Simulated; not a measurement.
# Sb8Rh4, r2SCAN: a self-consistent calculation at fixed positions

Program: an electronic-structure code (development build), plane waves with its own PAW datasets. The cell is a known structure type with other elements put in, at an estimated volume. It was generated, and needn't be a real material.

## Input

Lengths are in Å, energies in eV and positions fractional. Keys for the starting density, mixing and convergence are left out.

```yaml
crystal:
  lattice:
    - [6.613563, 0.0, 0.0]
    - [-1.876229, 6.634876, 0.0]
    - [-1.290483, -2.200081, 6.444982]
  atoms:
    - { symbol: Sb, position: [0.24723, 0.68827, 0.00784] }
    - { symbol: Sb, position: [0.75277, 0.31173, 0.99216] }
    - { symbol: Sb, position: [0.23212, 0.16575, 0.95263] }
    - { symbol: Sb, position: [0.76788, 0.83425, 0.04737] }
    - { symbol: Sb, position: [0.27644, 0.06318, 0.48397] }
    - { symbol: Sb, position: [0.72356, 0.93682, 0.51603] }
    - { symbol: Sb, position: [0.25658, 0.54572, 0.46177] }
    - { symbol: Sb, position: [0.74342, 0.45428, 0.53823] }
    - { symbol: Rh, position: [0.45646, 0.90388, 0.78148] }
    - { symbol: Rh, position: [0.54354, 0.09612, 0.21852] }
    - { symbol: Rh, position: [0.45738, 0.46189, 0.78452] }
    - { symbol: Rh, position: [0.54262, 0.53811, 0.21548] }
kpoints:
  mp_grid: { grid: [3, 3, 3], shift: [0.0, 0.0, 0.0] }
magnetization:
  spin_polarized: false
scf:
  occupations: { method: cold, width: 0.1105 }
  lower_state_search: "off"
hamiltonian:
  pseudopotentials: { kind: paw }
  xc: r2scan
basis:
  ecutwfc: 500
```

## Result

- Free energy: -77657.8150 eV per cell, -6471.4846 eV per atom (its zero depends on the PAW datasets)
- Energy extrapolated to zero smearing: -77657.8142 eV per cell
- Valence electrons: 188
- k-points at the start of the run: 14
- Spin: not polarised

Electrons near each atom are the smooth valence density's integral over a sphere (radii in Å: Sb 1.40, Rh 1.40). The spheres may overlap, only waves up to 11 Å⁻¹ are summed, and the values aren't ionic charges.

| Atom | Electrons |
|---|---|
| Sb 1 | 13.08 |
| Sb 2 | 13.08 |
| Sb 3 | 13.06 |
| Sb 4 | 13.06 |
| Sb 5 | 13.03 |
| Sb 6 | 13.03 |
| Sb 7 | 13.07 |
| Sb 8 | 13.07 |
| Rh 9 | 16.41 |
| Rh 10 | 16.41 |
| Rh 11 | 16.41 |
| Rh 12 | 16.41 |

Long-wave Fourier components of the smooth valence density, as its integral over the cell times exp(-iG·r), in electrons:

| h k l | d, Å | Re | Im |
|---|---|---|---|
| 0 0 1 | 6.445 | 12.2 | 0.00 |
| 0 1 0 | 6.279 | -2.19 | 0.00 |
| 1 0 0 | 6.119 | -60.1 | 0.00 |
| 0 1 -1 | 5.466 | 2.99 | 0.00 |
| 1 -1 0 | 5.379 | 0.75 | 0.00 |
| 1 0 -1 | 5.209 | -16.3 | 0.00 |
| 1 -1 1 | 4.204 | -3.57 | 0.00 |
| 1 -1 -1 | 4.060 | 2.90 | 0.00 |
| 1 1 -1 | 3.960 | -4.89 | 0.00 |
| 1 0 1 | 3.931 | 8.31 | 0.00 |
| 0 1 1 | 3.910 | -0.08 | 0.00 |
| 1 1 0 | 3.791 | 4.02 | 0.00 |
| 0 1 -2 | 3.338 | -2.62 | 0.00 |
| 1 -2 0 | 3.277 | 12.9 | 0.00 |

This state isn't known to be the ground state.
